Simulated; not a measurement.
# H2Ce, r2SCAN: a self-consistent calculation at fixed positions

Program: an electronic-structure code (development build), plane waves with its own PAW datasets. The cell is a known structure type with other elements put in, at an estimated volume. It was generated, and needn't be a real material.

## Input

Lengths are in Å, energies in eV and positions fractional. Keys for the starting density, mixing and convergence are left out.

```yaml
crystal:
  lattice:
    - [-1.984734, 1.984734, 2.53444]
    - [1.984734, -1.984734, 2.53444]
    - [1.984734, 1.984734, -2.53444]
  atoms:
    - { symbol: H, position: [0.75, 0.25, 0.5] }
    - { symbol: H, position: [0.25, 0.75, 0.5] }
    - { symbol: Ce, position: [0.0, 0.0, 0.0] }
kpoints:
  mp_grid: { grid: [6, 6, 6], shift: [0.5, 0.5, 0.5] }
magnetization:
  spin_polarized: false
scf:
  occupations: { method: fermi_dirac, width: 0.1226 }
  lower_state_search: "off"
hamiltonian:
  pseudopotentials: { kind: paw }
  xc: r2scan
basis:
  ecutwfc: 500
```

## Result

- Free energy: -6623.4115 eV per cell, -2207.8038 eV per atom (its zero depends on the PAW datasets)
- Energy extrapolated to zero smearing: -6623.2754 eV per cell
- Valence electrons: 14
- k-points at the start of the run: 28
- Spin: not polarised

Electrons near each atom are the smooth valence density's integral over a sphere (radii in Å: H 0.66, Ce 1.40). The spheres may overlap, only waves up to 11 Å⁻¹ are summed, and the values aren't ionic charges.

| Atom | Electrons |
|---|---|
| H 1 | 0.70 |
| H 2 | 0.70 |
| Ce 3 | 9.27 |

Long-wave Fourier components of the smooth valence density, as the integral over the cell of the density times exp(-iG·r), in electrons:

| h k l | d, Å | Re | Im |
|---|---|---|---|
| 1 0 -1 | 3.125 | 4.78 | 0.00 |
| 0 1 0 | 3.125 | 4.78 | 0.00 |
| 0 1 -1 | 3.125 | 4.78 | 0.00 |
| 1 0 0 | 3.125 | 4.78 | 0.00 |
| 0 0 1 | 2.807 | 2.61 | 0.00 |
| 1 -1 0 | 2.807 | 2.61 | 0.00 |
| 1 1 -1 | 2.534 | 1.99 | 0.00 |
| 1 -1 -1 | 1.985 | 2.49 | 0.00 |
| 1 -1 1 | 1.985 | 2.49 | 0.00 |
| 0 2 -1 | 1.881 | 2.01 | 0.00 |
| 1 1 0 | 1.881 | 2.01 | 0.00 |
| 1 1 -2 | 1.881 | 2.01 | 0.00 |
| 2 0 -1 | 1.881 | 2.01 | 0.00 |
| 0 1 1 | 1.675 | 0.39 | 0.00 |

This state isn't known to be the ground state. Spin polarisation was switched off, and a magnetic state may lie much lower.
